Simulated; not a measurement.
# LaBIn2Ru2, r2SCAN: a self-consistent calculation at fixed positions

Program: an electronic-structure code (development build), plane waves with its own PAW datasets. The cell is a known structure type with other elements put in, then strained and with its atoms displaced. It was generated, and needn't be a real material.

## Input

Lengths are in Å, energies in eV and positions fractional. Keys for the starting density, mixing and convergence are left out.

```yaml
crystal:
  lattice:
    - [4.528521, 0.000864, 0.005239]
    - [0.000864, 4.53001, -0.000148]
    - [0.007044, -0.000199, 6.08869]
  atoms:
    - { symbol: La, position: [0.004313, 0.991388, 0.504749] }
    - { symbol: B, position: [0.993422, 0.007492, 0.001672] }
    - { symbol: In, position: [0.519738, 0.487569, 0.256389] }
    - { symbol: In, position: [0.498532, 0.485644, 0.74652] }
    - { symbol: Ru, position: [0.996659, 0.485085, 0.998061] }
    - { symbol: Ru, position: [0.506795, 0.991494, 0.984179] }
kpoints:
  mp_grid: { grid: [4, 4, 3], shift: [0.5, 0.5, 0.5] }
magnetization:
  spin_polarized: false
scf:
  occupations: { method: fermi_dirac, width: 0.0385 }
  lower_state_search: "off"
hamiltonian:
  pseudopotentials: { kind: paw }
  xc: r2scan
basis:
  ecutwfc: 500
```

## Result

- Free energy: -29428.2846 eV per cell, -4904.7141 eV per atom (its zero depends on the PAW datasets)
- Energy extrapolated to zero smearing: -29428.2814 eV per cell
- Valence electrons: 72
- k-points at the start of the run: 24
- Spin: not polarised

Electrons near each atom are the smooth valence density's integral over a sphere (radii in Å: La 1.40, B 1.15, In 1.40, Ru 1.40). The spheres may overlap, only waves up to 11 Å⁻¹ are summed, and the values aren't ionic charges.

| Atom | Electrons |
|---|---|
| La 1 | 8.07 |
| B 2 | 2.67 |
| In 3 | 11.61 |
| In 4 | 11.68 |
| Ru 5 | 15.12 |
| Ru 6 | 15.11 |

Long-wave Fourier components of the smooth valence density, as its integral over the cell times exp(-iG·r), in electrons:

| h k l | d, Å | Re | Im |
|---|---|---|---|
| 0 0 1 | 6.089 | 21.7 | 1.81 |
| 0 1 0 | 4.530 | -11.1 | -1.94 |
| 1 0 0 | 4.529 | -11.1 | 1.87 |
| 1 0 1 | 3.638 | -1.72 | -0.03 |
| 0 1 -1 | 3.635 | -2.96 | -1.93 |
| 0 1 1 | 3.634 | -2.86 | 0.36 |
| 1 0 -1 | 3.630 | -3.94 | 1.82 |
| 1 1 0 | 3.203 | 1.33 | -0.76 |
| 1 -1 0 | 3.202 | 1.18 | -0.72 |
| 0 0 2 | 3.044 | 9.16 | 2.17 |
| 1 1 1 | 2.837 | -22.1 | -2.21 |
| 1 -1 1 | 2.836 | -22.0 | 1.24 |
| 1 1 -1 | 2.833 | -20.0 | -0.32 |
| 1 -1 -1 | 2.832 | -20.0 | 2.82 |

This state isn't known to be the ground state.
